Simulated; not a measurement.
# CdCrF6, r2SCAN: a self-consistent calculation at fixed positions

Program: an electronic-structure code (development build), plane waves with its own PAW datasets. The cell is strained, with displaced atoms. It was generated, and needn't be a real material.

## Input

Lengths are in Å, energies in eV and positions fractional. Keys for the starting density, mixing and convergence are left out.

```yaml
crystal:
  lattice:
    - [2.587156, 4.487925, 0.00514]
    - [-2.675606, 4.538991, -0.002232]
    - [0.036212, -3.00744, 4.729879]
  atoms:
    - { symbol: Cd, position: [0.490058, 0.496556, 0.499214] }
    - { symbol: Cr, position: [0.994557, 0.010601, 0.002812] }
    - { symbol: F, position: [0.201337, 0.631851, 0.783045] }
    - { symbol: F, position: [0.954893, 0.210319, 0.782031] }
    - { symbol: F, position: [0.62889, 0.923908, 0.774132] }
    - { symbol: F, position: [0.777773, 0.363257, 0.214508] }
    - { symbol: F, position: [0.059111, 0.797195, 0.219734] }
    - { symbol: F, position: [0.385343, 0.076382, 0.232161] }
kpoints:
  mp_grid: { grid: [4, 4, 4], shift: [0.5, 0.5, 0.0] }
magnetization:
  spin_polarized: false
scf:
  occupations: { method: fermi_dirac }
  lower_state_search: "off"
hamiltonian:
  pseudopotentials: { kind: paw }
  xc: r2scan
basis:
  ecutwfc: 500
```

## Result

- Free energy: -16511.4883 eV per cell, -2063.9360 eV per atom (its zero depends on the PAW datasets)
- Energy extrapolated to zero smearing: -16511.3084 eV per cell
- Valence electrons: 76
- k-points at the start of the run: 32
- Spin: not polarised

Electrons near each atom are the smooth valence density's integral over a sphere (radii in Å: Cd 1.40, Cr 1.40, F 0.96). The spheres may overlap, only waves up to 11 Å⁻¹ are summed, and the values aren't ionic charges.

| Atom | Electrons |
|---|---|
| Cd 1 | 18.40 |
| Cr 2 | 14.75 |
| F 3 | 6.71 |
| F 4 | 6.70 |
| F 5 | 6.71 |
| F 6 | 6.73 |
| F 7 | 6.71 |
| F 8 | 6.71 |

Long-wave Fourier components of the smooth valence density, as its integral over the cell times exp(-iG·r), in electrons:

| h k l | d, Å | Re | Im |
|---|---|---|---|
| 0 0 1 | 4.731 | 1.70 | -0.29 |
| 0 1 0 | 4.360 | 1.10 | -1.28 |
| 1 1 -1 | 4.300 | -0.31 | -0.08 |
| 1 0 0 | 4.300 | 0.71 | -0.57 |
| 0 1 -1 | 3.855 | 28.8 | 0.15 |
| 1 1 0 | 3.809 | 27.4 | 1.59 |
| 1 0 -1 | 3.800 | 27.7 | 0.35 |
| 0 1 1 | 2.803 | 19.2 | -0.85 |
| 1 0 1 | 2.792 | 22.3 | 2.39 |
| 1 1 -2 | 2.788 | 21.3 | 1.28 |
| 1 2 -1 | 2.634 | 5.11 | 1.12 |
| 1 -1 0 | 2.631 | 7.83 | 1.04 |
| 2 1 -1 | 2.590 | 6.54 | 2.69 |
| 0 1 -2 | 2.416 | -7.84 | -0.59 |

This state isn't known to be the ground state.
